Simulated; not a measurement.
# Fe2Ge2Li4S8, r2SCAN: a self-consistent calculation at fixed positions

Program: an electronic-structure code (development build), plane waves with its own PAW datasets. The cell is a known structure type with other elements put in, then strained and with its atoms displaced. It was generated, and needn't be a real material.

## Input

Lengths are in Å, energies in eV and positions fractional. Keys for the starting density, mixing and convergence are left out.

```yaml
crystal:
  lattice:
    - [7.520488, 0.019597, -0.029592]
    - [0.017349, 6.537966, -0.021885]
    - [-0.024357, -0.020348, 6.199741]
  atoms:
    - { symbol: Fe, position: [0.0013, 0.855406, 0.379981] }
    - { symbol: Fe, position: [0.4957, 0.139467, 0.859537] }
    - { symbol: Ge, position: [0.48982, 0.823258, 0.382295] }
    - { symbol: Ge, position: [0.989234, 0.193642, 0.875756] }
    - { symbol: Li, position: [0.75752, 0.669101, 0.87164] }
    - { symbol: Li, position: [0.750746, 0.330342, 0.369663] }
    - { symbol: Li, position: [0.246537, 0.688582, 0.87452] }
    - { symbol: Li, position: [0.260075, 0.321157, 0.369295] }
    - { symbol: S, position: [0.007062, 0.870301, 0.775454] }
    - { symbol: S, position: [0.489317, 0.142588, 0.274635] }
    - { symbol: S, position: [0.730957, 0.678466, 0.237964] }
    - { symbol: S, position: [0.768742, 0.319607, 0.740649] }
    - { symbol: S, position: [0.261737, 0.676803, 0.269793] }
    - { symbol: S, position: [0.231239, 0.340885, 0.752526] }
    - { symbol: S, position: [0.495447, 0.805327, 0.705369] }
    - { symbol: S, position: [0.995554, 0.202199, 0.235736] }
kpoints:
  mp_grid: { grid: [3, 3, 3], shift: [0.0, 0.5, 0.5] }
magnetization:
  spin_polarized: false
scf:
  occupations: { method: gaussian, width: 0.1619 }
hamiltonian:
  pseudopotentials: { kind: paw }
  xc: r2scan
basis:
  ecutwfc: 500
```

## Result

- Free energy: -25651.7054 eV per cell, -1603.2316 eV per atom (its zero depends on the PAW datasets)
- Energy extrapolated to zero smearing: -25651.6784 eV per cell
- Valence electrons: 120
- k-points at the start of the run: 14
- Spin: not polarised

Electrons near each atom are the smooth valence density's integral over a sphere (radii in Å: Fe 1.40, Ge 1.40, Li 1.40, S 1.32). The spheres may overlap, only waves up to 11 Å⁻¹ are summed, and the values aren't ionic charges.

| Atom | Electrons |
|---|---|
| Fe 1 | 15.23 |
| Fe 2 | 15.17 |
| Ge 3 | 13.85 |
| Ge 4 | 13.65 |
| Li 5 | 3.04 |
| Li 6 | 3.22 |
| Li 7 | 3.15 |
| Li 8 | 3.26 |
| S 9 | 5.46 |
| S 10 | 5.45 |
| S 11 | 5.43 |
| S 12 | 5.60 |
| S 13 | 5.55 |
| S 14 | 5.42 |
| S 15 | 5.68 |
| S 16 | 5.44 |

Long-wave Fourier components of the smooth valence density, as its integral over the cell times exp(-iG·r), in electrons:

| h k l | d, Å | Re | Im |
|---|---|---|---|
| 1 0 0 | 7.520 | 0.26 | -1.13 |
| 0 1 0 | 6.538 | 24.3 | -0.31 |
| 0 0 1 | 6.199 | -2.99 | 1.37 |
| 1 1 0 | 4.947 | 0.23 | -3.72 |
| 1 -1 0 | 4.921 | -3.21 | 2.66 |
| 1 0 -1 | 4.802 | 2.00 | 3.29 |
| 1 0 1 | 4.765 | 0.58 | -0.15 |
| 0 1 -1 | 4.513 | -26.1 | -24.8 |
| 0 1 1 | 4.484 | 22.9 | -23.9 |
| 1 1 -1 | 3.886 | -3.96 | 3.35 |
| 1 -1 -1 | 3.855 | -1.99 | 5.13 |
| 1 -1 1 | 3.854 | -3.21 | -4.09 |
| 1 1 1 | 3.848 | -5.05 | -4.00 |
| 2 0 0 | 3.760 | 38.0 | 3.79 |

This state isn't known to be the ground state.
